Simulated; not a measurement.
# V4O10, a composed functional: a self-consistent calculation at fixed positions

Program: an electronic-structure code (development build), plane waves with its own PAW datasets. The cell is strained, with displaced atoms. It was generated, and needn't be a real material.

## Input

Lengths are in Å, energies in eV and positions fractional. Keys for the starting density, mixing and convergence are left out.

```yaml
crystal:
  lattice:
    - [11.99885824, 0.03619314, 0.14648271]
    - [0.01374173, 4.42284345, 0.02319059]
    - [0.0453127, 0.01889428, 3.60106806]
  atoms:
    - { symbol: V, position: [0.14849623, 0.39459056, 0.00101712], spin: 2.0 }
    - { symbol: V, position: [0.34945173, 0.61116516, 0.49580383], spin: 2.0 }
    - { symbol: V, position: [0.85266901, 0.38833014, 0.00492555], spin: 2.0 }
    - { symbol: V, position: [0.64739457, 0.60389797, 0.50414807], spin: 2.0 }
    - { symbol: O, position: [0.14377192, 0.03036677, 0.0250968], spin: 0.0 }
    - { symbol: O, position: [0.3542065, 0.96373787, 0.53077124], spin: 0.0 }
    - { symbol: O, position: [0.85435024, 0.03046627, 0.02827204], spin: 0.0 }
    - { symbol: O, position: [0.64642244, 0.97051299, 0.52729808], spin: 0.0 }
    - { symbol: O, position: [0.31838435, 0.5001472, 0.99790718], spin: 0.0 }
    - { symbol: O, position: [0.18252774, 0.50496615, 0.50380983], spin: 0.0 }
    - { symbol: O, position: [0.68091548, 0.5004416, 0.0083599], spin: 0.0 }
    - { symbol: O, position: [0.81915528, 0.50005325, 0.50318957], spin: 0.0 }
    - { symbol: O, position: [0.99864215, 0.49882369, 0.00925213], spin: 0.0 }
    - { symbol: O, position: [0.49963089, 0.50032949, 0.50360041], spin: 0.0 }
kpoints:
  mp_grid: { grid: [2, 4, 5], shift: [0.5, 0.5, 0.0] }
magnetization:
  spin_polarized: true
scf:
  occupations: { method: fermi_dirac }
hamiltonian:
  pseudopotentials: { kind: paw }
  xc: { exchange: { rpbe: 0.66, pbe: 0.34 }, correlation: lyp }
basis:
  ecutwfc: 420
```

## Result

- Free energy: -17366.4110 eV per cell, -1240.4579 eV per atom (its zero depends on the PAW datasets)
- Energy extrapolated to zero smearing: -17366.4108 eV per cell
- Valence electrons: 112
- k-points at the start of the run: 20
- Spin: collinear, with every site's spin moment under 0.01 μB

Electrons near each atom are the smooth valence density's integral over a sphere (radii in Å: V 1.40, O 0.95). The spheres may overlap, only waves up to 11 Å⁻¹ are summed, and the values aren't ionic charges.

| Atom | Electrons |
|---|---|
| V 1 | 13.82 |
| V 2 | 14.07 |
| V 3 | 14.02 |
| V 4 | 13.84 |
| O 5 | 5.65 |
| O 6 | 5.71 |
| O 7 | 5.69 |
| O 8 | 5.64 |
| O 9 | 5.73 |
| O 10 | 5.73 |
| O 11 | 5.73 |
| O 12 | 5.72 |
| O 13 | 5.67 |
| O 14 | 5.66 |

Long-wave Fourier components of the smooth valence density, as its integral over the cell times exp(-iG·r), in electrons:

| h k l | d, Å | Re | Im |
|---|---|---|---|
| 1 0 0 | 11.996 | 0.18 | -0.12 |
| 2 0 0 | 5.998 | -21.9 | 0.06 |
| 0 1 0 | 4.423 | -42.1 | 0.22 |
| 1 1 0 | 4.158 | 0.96 | -16.9 |
| 1 -1 0 | 4.142 | -0.78 | 17.2 |
| 3 0 0 | 3.999 | 0.25 | 0.85 |
| 0 0 1 | 3.600 | 0.02 | -0.35 |
| 2 1 0 | 3.570 | 6.28 | -0.06 |
| 2 -1 0 | 3.550 | 6.32 | 0.62 |
| 1 0 1 | 3.472 | 34.5 | -2.35 |
| 1 0 -1 | 3.425 | 33.7 | 2.57 |
| 2 0 1 | 3.121 | 0.78 | -0.08 |
| 2 0 -1 | 3.054 | 0.01 | 0.20 |
| 4 0 0 | 2.999 | -36.1 | -0.26 |

This state isn't known to be the ground state.
